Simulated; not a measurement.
# SnLiMgNb, PBE: a self-consistent calculation at fixed positions

Program: an electronic-structure code (development build), plane waves with its own PAW datasets. The cell is a known structure type with other elements put in, then strained and with its atoms displaced. It was generated, and needn't be a real material.

## Input

Lengths are in Å, energies in eV and positions fractional. Keys for the starting density, mixing and convergence are left out.

```yaml
crystal:
  lattice:
    - [-0.043286, 3.193217, 3.050418]
    - [3.147378, -0.075435, 3.082567]
    - [3.219647, 3.297635, -0.147704]
  atoms:
    - { symbol: Sn, position: [0.07421, 0.028763, 0.95124] }
    - { symbol: Li, position: [0.696217, 0.814306, 0.714177] }
    - { symbol: Mg, position: [0.480737, 0.524375, 0.555458] }
    - { symbol: Nb, position: [0.185435, 0.160902, 0.342426] }
kpoints:
  mp_grid: { grid: [5, 5, 5], shift: [0.0, 0.0, 0.5] }
magnetization:
  spin_polarized: false
scf:
  occupations: { method: fermi_dirac }
  lower_state_search: "off"
hamiltonian:
  pseudopotentials: { kind: paw }
  xc: pbe
basis:
  ecutwfc: 420
```

## Result

- Free energy: -12701.0595 eV per cell, -3175.2649 eV per atom (its zero depends on the PAW datasets)
- Energy extrapolated to zero smearing: -12701.0037 eV per cell
- Valence electrons: 40
- k-points at the start of the run: 63
- Spin: not polarised

Electrons near each atom are the smooth valence density's integral over a sphere (radii in Å: Sn 1.40, Li 1.40, Mg 1.40, Nb 1.40). The spheres may overlap, only waves up to 11 Å⁻¹ are summed, and the values aren't ionic charges.

| Atom | Electrons |
|---|---|
| Sn 1 | 12.78 |
| Li 2 | 3.30 |
| Mg 3 | 9.43 |
| Nb 4 | 11.80 |

Long-wave Fourier components of the smooth valence density, as its integral over the cell times exp(-iG·r), in electrons:

| h k l | d, Å | Re | Im |
|---|---|---|---|
| 0 0 1 | 3.830 | -3.38 | 0.58 |
| 0 1 0 | 3.714 | 7.19 | -5.63 |
| 1 0 0 | 3.668 | 3.44 | -10.9 |
| 1 1 1 | 3.599 | -1.08 | 5.22 |
| 1 0 1 | 3.279 | 6.85 | -2.82 |
| 0 1 1 | 3.204 | 5.71 | -1.94 |
| 1 1 0 | 3.135 | 8.06 | -11.3 |
| 0 1 -1 | 2.332 | 15.0 | 1.65 |
| 1 1 2 | 2.300 | 16.8 | -4.71 |
| 1 -1 0 | 2.283 | 17.7 | 0.27 |
| 1 0 -1 | 2.282 | 14.1 | 2.62 |
| 2 1 1 | 2.205 | 14.5 | -1.91 |
| 1 2 1 | 2.201 | 14.4 | -2.80 |
| 1 0 2 | 2.008 | 3.80 | 5.58 |

This state isn't known to be the ground state.
